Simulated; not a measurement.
# P2Ho2Ti2, PBE: a self-consistent calculation at fixed positions

Program: an electronic-structure code (development build), plane waves with its own PAW datasets. The cell is a known structure type with other elements put in, at an estimated volume. It was generated, and needn't be a real material.

## Input

Lengths are in Å, energies in eV and positions fractional. Keys for the starting density, mixing and convergence are left out.

```yaml
crystal:
  lattice:
    - [4.059441, 0.0, 0.0]
    - [0.0, 4.059441, 0.0]
    - [0.0, 0.0, 7.640647]
  atoms:
    - { symbol: P, position: [0.25, 0.25, 0.253] }
    - { symbol: P, position: [0.75, 0.75, 0.747] }
    - { symbol: Ho, position: [0.25, 0.25, 0.658] }
    - { symbol: Ho, position: [0.75, 0.75, 0.342] }
    - { symbol: Ti, position: [0.75, 0.25, 0.0] }
    - { symbol: Ti, position: [0.25, 0.75, 0.0] }
kpoints:
  mp_grid: { grid: [5, 5, 3], shift: [0.5, 0.5, 0.5] }
magnetization:
  spin_polarized: false
scf:
  occupations: { method: fermi_dirac }
  lower_state_search: "off"
hamiltonian:
  pseudopotentials: { kind: paw }
  xc: pbe
basis:
  ecutwfc: 420
```

## Result

- Free energy: -29150.7097 eV per cell, -4858.4516 eV per atom (its zero depends on the PAW datasets)
- Energy extrapolated to zero smearing: -29149.9973 eV per cell
- Valence electrons: 76
- k-points at the start of the run: 12
- Spin: not polarised

Electrons near each atom are the smooth valence density's integral over a sphere (radii in Å: P 1.39, Ho 1.40, Ti 1.40). The spheres may overlap, only waves up to 11 Å⁻¹ are summed, and the values aren't ionic charges.

| Atom | Electrons |
|---|---|
| P 1 | 4.54 |
| P 2 | 4.54 |
| Ho 3 | 18.97 |
| Ho 4 | 18.97 |
| Ti 5 | 10.81 |
| Ti 6 | 10.81 |

Long-wave Fourier components of the smooth valence density, as its integral over the cell times exp(-iG·r), in electrons:

| h k l | d, Å | Re | Im |
|---|---|---|---|
| 0 0 1 | 7.641 | 0.72 | 0.00 |
| 0 0 2 | 3.820 | -0.88 | 0.00 |
| 0 1 1 | 3.585 | 20.4 | 0.00 |
| 0 1 -1 | 3.585 | -20.4 | 0.00 |
| 1 0 1 | 3.585 | 20.4 | 0.00 |
| 1 0 -1 | 3.585 | -20.4 | 0.00 |
| 1 1 0 | 2.870 | -15.7 | 0.00 |
| 1 -1 0 | 2.870 | 15.7 | 0.00 |
| 0 1 2 | 2.782 | -23.3 | 0.00 |
| 0 1 -2 | 2.782 | 23.3 | 0.00 |
| 1 0 2 | 2.782 | -23.3 | 0.00 |
| 1 0 -2 | 2.782 | 23.3 | 0.00 |
| 1 1 1 | 2.687 | 26.9 | 0.00 |
| 1 1 -1 | 2.687 | 26.9 | 0.00 |

This state isn't known to be the ground state.
